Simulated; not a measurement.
# Tl2Ba3Cl2O5, a composed functional: a self-consistent calculation at fixed positions

Program: an electronic-structure code (development build), plane waves with its own PAW datasets. The cell is strained, with displaced atoms. It was generated, and needn't be a real material.

## Input

Lengths are in Å, energies in eV and positions fractional. Keys for the starting density, mixing and convergence are left out.

```yaml
crystal:
  lattice:
    - [0.002515, 4.353525, -0.004133]
    - [4.380842, 0.002515, 0.021951]
    - [2.127674, 2.190072, -12.77575]
  atoms:
    - { symbol: Tl, position: [0.57065, 0.585384, 0.842814] }
    - { symbol: Tl, position: [0.439429, 0.428009, 0.154393] }
    - { symbol: Ba, position: [0.02575, 0.989431, 0.000149] }
    - { symbol: Ba, position: [0.150406, 0.117038, 0.679895] }
    - { symbol: Ba, position: [0.848302, 0.821104, 0.325766] }
    - { symbol: Cl, position: [0.695977, 0.698331, 0.579617] }
    - { symbol: Cl, position: [0.317457, 0.28905, 0.410814] }
    - { symbol: O, position: [0.542105, 0.475051, 0.995258] }
    - { symbol: O, position: [0.611861, 0.153083, 0.814268] }
    - { symbol: O, position: [0.075269, 0.597996, 0.818068] }
    - { symbol: O, position: [0.416377, 0.87744, 0.18212] }
    - { symbol: O, position: [0.860823, 0.416306, 0.182776] }
kpoints:
  mp_grid: { grid: [4, 4, 2], shift: [0.0, 0.5, 0.0] }
magnetization:
  spin_polarized: false
scf:
  occupations: { method: gaussian, width: 0.0214 }
  lower_state_search: "off"
hamiltonian:
  pseudopotentials: { kind: paw }
  xc: { exchange: { rpw86: 0.85, rpbe: 0.15 }, correlation: pbe }
basis:
  ecutwfc: 420
```

## Result

- Free energy: -46085.4531 eV per cell, -3840.4544 eV per atom (its zero depends on the PAW datasets)
- Energy extrapolated to zero smearing: -46085.4531 eV per cell
- Valence electrons: 100
- k-points at the start of the run: 16
- Spin: not polarised

Electrons near each atom are the smooth valence density's integral over a sphere (radii in Å: Tl 1.40, Ba 1.40, Cl 1.28, O 0.95). The spheres may overlap, only waves up to 11 Å⁻¹ are summed, and the values aren't ionic charges.

| Atom | Electrons |
|---|---|
| Tl 1 | 11.68 |
| Tl 2 | 11.71 |
| Ba 3 | 7.29 |
| Ba 4 | 7.34 |
| Ba 5 | 7.33 |
| Cl 6 | 6.23 |
| Cl 7 | 6.23 |
| O 8 | 5.74 |
| O 9 | 5.65 |
| O 10 | 5.62 |
| O 11 | 5.62 |
| O 12 | 5.67 |

Long-wave Fourier components of the smooth valence density, as its integral over the cell times exp(-iG·r), in electrons:

| h k l | d, Å | Re | Im |
|---|---|---|---|
| 0 0 1 | 12.784 | 18.9 | 0.12 |
| 0 0 2 | 6.392 | -13.7 | 0.72 |
| 0 1 0 | 4.325 | -14.2 | 1.14 |
| 0 1 1 | 4.311 | -12.1 | 0.21 |
| 1 0 1 | 4.293 | -11.2 | 3.20 |
| 1 0 0 | 4.290 | -14.2 | 3.64 |
| 0 0 3 | 4.261 | -16.4 | -0.84 |
| 0 1 -1 | 3.912 | -7.57 | -1.86 |
| 0 1 2 | 3.880 | -2.45 | -1.84 |
| 1 0 2 | 3.880 | -3.88 | 0.49 |
| 1 0 -1 | 3.874 | -5.95 | -0.64 |
| 0 1 -2 | 3.343 | 4.85 | 0.54 |
| 1 0 3 | 3.318 | 7.70 | -2.58 |
| 1 0 -2 | 3.312 | 4.64 | -1.67 |

This state isn't known to be the ground state.
